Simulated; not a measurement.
# ClLuO4Bi2, r2SCAN: a self-consistent calculation at fixed positions

Program: an electronic-structure code (development build), plane waves with its own PAW datasets. The cell is strained, with displaced atoms. It was generated, and needn't be a real material.

## Input

Lengths are in Å, energies in eV and positions fractional. Keys for the starting density, mixing and convergence are left out.

```yaml
crystal:
  lattice:
    - [3.756089, -0.006515, 0.062305]
    - [-0.006515, 3.70418, 0.037895]
    - [0.144322, 0.08778, 8.69297]
  atoms:
    - { symbol: Cl, position: [0.002226, 0.02622, 0.508493] }
    - { symbol: Lu, position: [0.994021, 0.013882, 0.003557] }
    - { symbol: O, position: [0.525378, 0.005057, 0.846781] }
    - { symbol: O, position: [0.993599, 0.510665, 0.83366] }
    - { symbol: O, position: [0.50877, 0.008787, 0.153373] }
    - { symbol: O, position: [0.004322, 0.508204, 0.155734] }
    - { symbol: Bi, position: [0.512466, 0.519238, 0.722758] }
    - { symbol: Bi, position: [0.483218, 0.500275, 0.28125] }
kpoints:
  mp_grid: { grid: [5, 5, 2], shift: [0.5, 0.0, 0.5] }
magnetization:
  spin_polarized: false
scf:
  occupations: { method: methfessel_paxton, width: 0.1399 }
  lower_state_search: "off"
hamiltonian:
  pseudopotentials: { kind: paw }
  xc: r2scan
basis:
  ecutwfc: 500
```

## Result

- Free energy: -42930.3439 eV per cell, -5366.2930 eV per atom (its zero depends on the PAW datasets)
- Energy extrapolated to zero smearing: -42930.3439 eV per cell
- Valence electrons: 86
- k-points at the start of the run: 25
- Spin: not polarised

Electrons near each atom are the smooth valence density's integral over a sphere (radii in Å: Cl 1.28, Lu 1.40, O 0.95, Bi 1.40). The spheres may overlap, only waves up to 11 Å⁻¹ are summed, and the values aren't ionic charges.

| Atom | Electrons |
|---|---|
| Cl 1 | 6.25 |
| Lu 2 | 23.05 |
| O 3 | 5.82 |
| O 4 | 5.83 |
| O 5 | 5.82 |
| O 6 | 5.82 |
| Bi 7 | 12.97 |
| Bi 8 | 12.86 |

Long-wave Fourier components of the smooth valence density, as its integral over the cell times exp(-iG·r), in electrons:

| h k l | d, Å | Re | Im |
|---|---|---|---|
| 0 0 1 | 8.688 | 24.9 | 0.12 |
| 0 0 2 | 4.344 | -2.59 | -1.28 |
| 1 0 0 | 3.755 | 4.91 | 1.55 |
| 0 1 0 | 3.704 | 4.74 | -1.10 |
| 1 0 1 | 3.489 | 15.2 | 1.41 |
| 0 1 1 | 3.432 | 16.9 | -1.41 |
| 1 0 -1 | 3.405 | 19.5 | 1.47 |
| 0 1 -1 | 3.382 | 19.2 | -0.69 |
| 0 0 3 | 2.896 | 4.09 | -1.77 |
| 1 0 2 | 2.889 | 33.1 | -1.26 |
| 0 1 2 | 2.847 | 34.4 | -4.10 |
| 1 0 -2 | 2.795 | 32.5 | 1.97 |
| 0 1 -2 | 2.790 | 33.7 | -1.74 |
| 1 -1 0 | 2.642 | 15.6 | 3.43 |

This state isn't known to be the ground state.
